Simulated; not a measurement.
# Ga4P4Mg4, PBEsol with spin-orbit coupling: a self-consistent calculation at fixed positions

Program: an electronic-structure code (development build), plane waves with its own PAW datasets. The cell is a known structure type with other elements put in, then strained and with its atoms displaced. It was generated, and needn't be a real material.

## Input

Lengths are in Å, energies in eV and positions fractional. Keys for the starting density, mixing and convergence are left out.

```yaml
crystal:
  lattice:
    - [7.090983, 0.028974, 0.040592]
    - [0.017116, 4.159929, 0.00556]
    - [0.04753, 0.01102, 8.360889]
  atoms:
    - { symbol: Ga, position: [0.289583, 0.133702, 0.378938] }
    - { symbol: Ga, position: [0.252626, 0.764021, 0.885748] }
    - { symbol: Ga, position: [0.743698, 0.166123, 0.13337] }
    - { symbol: Ga, position: [0.791636, 0.846247, 0.595214] }
    - { symbol: P, position: [0.074672, 0.283536, 0.671655] }
    - { symbol: P, position: [0.491821, 0.733023, 0.162367] }
    - { symbol: P, position: [0.522498, 0.180264, 0.812795] }
    - { symbol: P, position: [0.037256, 0.778649, 0.338902] }
    - { symbol: Mg, position: [0.151097, 0.302184, 0.079706] }
    - { symbol: Mg, position: [0.33624, 0.757334, 0.549423] }
    - { symbol: Mg, position: [0.684184, 0.286807, 0.44158] }
    - { symbol: Mg, position: [0.880278, 0.82306, 0.97717] }
kpoints:
  mp_grid: { grid: [3, 4, 2], shift: [0.0, 0.0, 0.5] }
magnetization:
  noncollinear: true
  spin_orbit: true
scf:
  occupations: { method: methfessel_paxton, width: 0.1179 }
hamiltonian:
  pseudopotentials: { kind: paw_fr }
  xc: pbesol
basis:
  ecutwfc: 420
```

## Result

- Free energy: -25576.9493 eV per cell, -2131.4124 eV per atom (its zero depends on the PAW datasets)
- Energy extrapolated to zero smearing: -25576.9490 eV per cell
- Valence electrons: 112
- k-points at the start of the run: 12
- Spin: spinor wavefunctions, with every site's spin moment under 0.01 μB

Electrons near each atom are the smooth valence density's integral over a sphere (radii in Å: Ga 1.40, P 1.39, Mg 1.40). The spheres may overlap, only waves up to 11 Å⁻¹ are summed, and the values aren't ionic charges.

| Atom | Electrons |
|---|---|
| Ga 1 | 12.21 |
| Ga 2 | 11.91 |
| Ga 3 | 12.08 |
| Ga 4 | 11.88 |
| P 5 | 4.06 |
| P 6 | 4.10 |
| P 7 | 4.03 |
| P 8 | 4.26 |
| Mg 9 | 8.88 |
| Mg 10 | 9.11 |
| Mg 11 | 8.96 |
| Mg 12 | 9.09 |

Long-wave Fourier components of the smooth valence density, as its integral over the cell times exp(-iG·r), in electrons:

| h k l | d, Å | Re | Im |
|---|---|---|---|
| 0 0 1 | 8.361 | -2.18 | -5.81 |
| 1 0 0 | 7.090 | 2.57 | -3.18 |
| 1 0 1 | 5.438 | 13.7 | 0.43 |
| 1 0 -1 | 5.377 | 7.47 | -3.12 |
| 0 0 2 | 4.180 | 22.9 | -3.40 |
| 0 1 0 | 4.160 | 19.7 | 2.21 |
| 0 1 1 | 3.728 | -26.5 | -1.11 |
| 0 1 -1 | 3.720 | 20.9 | 2.56 |
| 1 0 2 | 3.619 | 26.1 | -2.97 |
| 1 1 0 | 3.601 | 6.54 | 9.78 |
| 1 0 -2 | 3.583 | -18.7 | 8.57 |
| 1 -1 0 | 3.575 | -5.79 | 1.95 |
| 2 0 0 | 3.545 | -39.2 | 7.18 |
| 1 1 1 | 3.317 | -0.30 | 9.27 |

This state isn't known to be the ground state.
